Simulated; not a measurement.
# NiIr3N, r2SCAN with spin-orbit coupling: a self-consistent calculation at fixed positions

Program: an electronic-structure code (development build), plane waves with its own PAW datasets. The cell is a known structure type with other elements put in, then strained and with its atoms displaced. It was generated, and needn't be a real material.

## Input

Lengths are in Å, energies in eV and positions fractional. Keys for the starting density, mixing and convergence are left out.

```yaml
crystal:
  lattice:
    - [3.861273, 0.002065, -0.050388]
    - [0.002065, 3.862258, -0.017058]
    - [-0.050388, -0.017058, 3.863553]
  atoms:
    - { symbol: Ni, position: [0.014773, 0.974249, 0.002677], spin: 2, spin_axis: [-0.92574, -0.03886, 0.37616] }
    - { symbol: Ir, position: [0.977421, 0.485182, 0.476534], spin: 1, spin_axis: [-0.92574, -0.03886, 0.37616] }
    - { symbol: Ir, position: [0.543423, 0.968332, 0.535189], spin: 1, spin_axis: [-0.92574, -0.03886, 0.37616] }
    - { symbol: Ir, position: [0.461711, 0.500267, 0.009475], spin: 1, spin_axis: [-0.92574, -0.03886, 0.37616] }
    - { symbol: "N", position: [0.43972, 0.494029, 0.496805] }
kpoints:
  mp_grid: { grid: [5, 5, 5], shift: [0.5, 0.5, 0.5] }
magnetization:
  noncollinear: true
  spin_orbit: true
scf:
  occupations: { method: fermi_dirac }
hamiltonian:
  pseudopotentials: { kind: paw_fr }
  xc: r2scan
basis:
  ecutwfc: 500
```

## Result

- Free energy: -41995.3899 eV per cell, -8399.0780 eV per atom (its zero depends on the PAW datasets)
- Energy extrapolated to zero smearing: -41995.3041 eV per cell
- Valence electrons: 74
- k-points at the start of the run: 125
- Spin: spinor wavefunctions
- Total spin moment of the cell: about (-1.0, 0.0, 0.4) μB

Electrons near each atom are the smooth valence density's integral over a sphere (radii in Å: Ni 1.38, Ir 1.40, N 1.02). The spheres may overlap, only waves up to 11 Å⁻¹ are summed, and the values aren't ionic charges. The spin moments are the program's own, under a smooth weight round each atom that overlaps its neighbours', so an atom can show some of a neighbour's spin and they needn't add up to the total.

| Atom | Electrons | Spin moment (x, y, z), μB |
|---|---|---|
| Ni 1 | 17.87 | -0.60, -0.03, 0.24 |
| Ir 2 | 16.86 | -0.11, -0.01, 0.04 |
| Ir 3 | 16.68 | -0.15, -0.01, 0.06 |
| Ir 4 | 16.73 | -0.13, -0.01, 0.06 |
| N 5 | 5.83 | -0.03, 0.00, 0.01 |

Long-wave Fourier components of the smooth valence density, as its integral over the cell times exp(-iG·r), in electrons:

| h k l | d, Å | Re | Im |
|---|---|---|---|
| 0 0 1 | 3.862 | -0.36 | -0.18 |
| 0 1 0 | 3.862 | -1.14 | 3.61 |
| 1 0 0 | 3.860 | 0.11 | -0.70 |
| 1 0 -1 | 2.767 | 7.06 | -3.05 |
| 0 1 -1 | 2.743 | 7.50 | -2.40 |
| 1 1 0 | 2.732 | 6.63 | 2.82 |
| 1 -1 0 | 2.729 | 7.05 | 3.62 |
| 0 1 1 | 2.719 | 6.53 | 4.94 |
| 1 0 1 | 2.696 | 6.05 | -8.59 |
| 1 1 -1 | 2.257 | 29.7 | 3.72 |
| 1 -1 -1 | 2.242 | 29.0 | -3.87 |
| 1 -1 1 | 2.216 | 27.2 | -5.75 |
| 1 1 1 | 2.205 | 28.5 | 1.30 |
| 0 0 2 | 1.931 | 27.4 | -1.64 |

This state isn't known to be the ground state.
